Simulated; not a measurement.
# O7Mg2P2, PBE: a self-consistent calculation at fixed positions

Program: an electronic-structure code (development build), plane waves with its own PAW datasets. The cell is a slab in vacuum. It was generated, and needn't be a real material.

## Input

Lengths are in Å, energies in eV and positions fractional. Keys for the starting density, mixing and convergence are left out.

```yaml
crystal:
  lattice:
    - [4.482202, 0.0, 0.0]
    - [0.689257, 5.020214, 0.0]
    - [0.0, 0.0, 16.366296]
  atoms:
    - { symbol: O, position: [0.085685, 0.853361, 0.144048] }
    - { symbol: O, position: [0.419925, 0.232699, 0.173552] }
    - { symbol: O, position: [0.756843, 0.921518, 0.036977] }
    - { symbol: O, position: [0.76197, 0.478079, 0.131983] }
    - { symbol: O, position: [0.455744, 0.83584, 0.260735] }
    - { symbol: Mg, position: [0.553453, 0.240252, 0.056572] }
    - { symbol: Mg, position: [0.683334, 0.462976, 0.23184] }
    - { symbol: P, position: [0.249276, 0.000663, 0.209904] }
    - { symbol: P, position: [0.964782, 0.719347, 0.078806] }
    - { symbol: O, position: [0.92936, 0.184024, 0.26397] }
    - { symbol: O, position: [0.22482, 0.587615, 0.022837] }
kpoints:
  mp_grid: { grid: [4, 4, 1], shift: [0.0, 0.5, 0.0] }
magnetization:
  spin_polarized: false
scf:
  occupations: { method: fermi_dirac }
  lower_state_search: "off"
hamiltonian:
  pseudopotentials: { kind: paw }
  xc: pbe
basis:
  ecutwfc: 420
```

## Result

- Free energy: -9334.4315 eV per cell, -848.5847 eV per atom (its zero depends on the PAW datasets)
- Energy extrapolated to zero smearing: -9334.4315 eV per cell
- Valence electrons: 72
- k-points at the start of the run: 8
- Spin: not polarised

Electrons near each atom are the smooth valence density's integral over a sphere (radii in Å: O 0.95, Mg 1.40, P 1.39). The spheres may overlap, only waves up to 11 Å⁻¹ are summed, and the values aren't ionic charges.

| Atom | Electrons |
|---|---|
| O 1 | 6.27 |
| O 2 | 5.89 |
| O 3 | 6.05 |
| O 4 | 5.81 |
| O 5 | 5.99 |
| Mg 6 | 9.76 |
| Mg 7 | 10.77 |
| P 8 | 8.94 |
| P 9 | 9.76 |
| O 10 | 5.71 |
| O 11 | 5.82 |

Long-wave Fourier components of the smooth valence density, as the integral over the cell of the density times exp(-iG·r), in electrons:

| h k l | d, Å | Re | Im |
|---|---|---|---|
| 0 0 1 | 16.366 | 36.8 | -48.5 |
| 0 0 2 | 8.183 | -9.37 | -32.3 |
| 0 0 3 | 5.455 | -3.87 | -0.35 |
| 0 1 0 | 5.020 | -1.46 | -4.00 |
| 0 1 1 | 4.800 | -6.99 | 0.48 |
| 0 1 -1 | 4.800 | 2.88 | -0.74 |
| 1 0 0 | 4.441 | -7.08 | 8.94 |
| 1 0 1 | 4.286 | 3.52 | 8.85 |
| 1 0 -1 | 4.286 | -10.2 | -1.22 |
| 0 1 2 | 4.279 | -2.77 | 7.23 |
| 0 1 -2 | 4.279 | 2.15 | 2.35 |
| 0 0 4 | 4.092 | 14.4 | -6.51 |
| 1 0 2 | 3.903 | 5.57 | 0.48 |
| 1 0 -2 | 3.903 | -2.37 | -4.83 |

This state isn't known to be the ground state.
